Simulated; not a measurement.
# TaGa3, r2SCAN: a self-consistent calculation at fixed positions

Program: an electronic-structure code (development build), plane waves with its own PAW datasets. The cell is a known structure type with other elements put in, then strained and with its atoms displaced. It was generated, and needn't be a real material.

## Input

Lengths are in Å, energies in eV and positions fractional. Keys for the starting density, mixing and convergence are left out.

```yaml
crystal:
  lattice:
    - [0.045994, 4.194354, 0.093412]
    - [3.93666, 0.045994, 0.000394]
    - [1.990889, 2.016332, -4.479644]
  atoms:
    - { symbol: Ta, position: [0.496919, 0.53263, 0.001835] }
    - { symbol: Ga, position: [0.045552, 0.979105, 0.983216] }
    - { symbol: Ga, position: [0.733548, 0.248619, 0.517591] }
    - { symbol: Ga, position: [0.252699, 0.743746, 0.491898] }
kpoints:
  mp_grid: { grid: [5, 5, 4], shift: [0.0, 0.5, 0.0] }
magnetization:
  spin_polarized: false
scf:
  occupations: { method: fermi_dirac }
  lower_state_search: "off"
hamiltonian:
  pseudopotentials: { kind: paw }
  xc: r2scan
basis:
  ecutwfc: 500
```

## Result

- Free energy: -21314.8661 eV per cell, -5328.7165 eV per atom (its zero depends on the PAW datasets)
- Energy extrapolated to zero smearing: -21314.8459 eV per cell
- Valence electrons: 52
- k-points at the start of the run: 51
- Spin: not polarised

Electrons near each atom are the smooth valence density's integral over a sphere (radii in Å: Ta 1.40, Ga 1.40). The spheres may overlap, only waves up to 11 Å⁻¹ are summed, and the values aren't ionic charges.

| Atom | Electrons |
|---|---|
| Ta 1 | 10.98 |
| Ga 2 | 12.04 |
| Ga 3 | 11.93 |
| Ga 4 | 11.92 |

Long-wave Fourier components of the smooth valence density, as its integral over the cell times exp(-iG·r), in electrons:

| h k l | d, Å | Re | Im |
|---|---|---|---|
| 0 0 1 | 4.523 | -1.50 | 1.67 |
| 1 0 0 | 3.869 | 0.15 | -3.12 |
| 1 0 1 | 3.738 | 1.35 | -1.92 |
| 0 1 1 | 3.610 | 3.85 | 4.07 |
| 0 1 0 | 3.608 | 1.81 | 2.97 |
| 1 1 1 | 2.902 | -2.75 | -2.36 |
| 1 -1 0 | 2.837 | -3.64 | -2.51 |
| 1 0 -1 | 2.502 | 4.83 | -3.13 |
| 1 1 0 | 2.477 | 29.0 | -1.09 |
| 1 -1 -1 | 2.438 | 27.4 | -2.07 |
| 1 1 2 | 2.409 | 28.3 | -0.41 |
| 1 0 2 | 2.397 | 4.89 | -0.64 |
| 0 1 2 | 2.394 | 0.17 | 3.83 |
| 0 1 -1 | 2.393 | 2.35 | 1.07 |

This state isn't known to be the ground state.
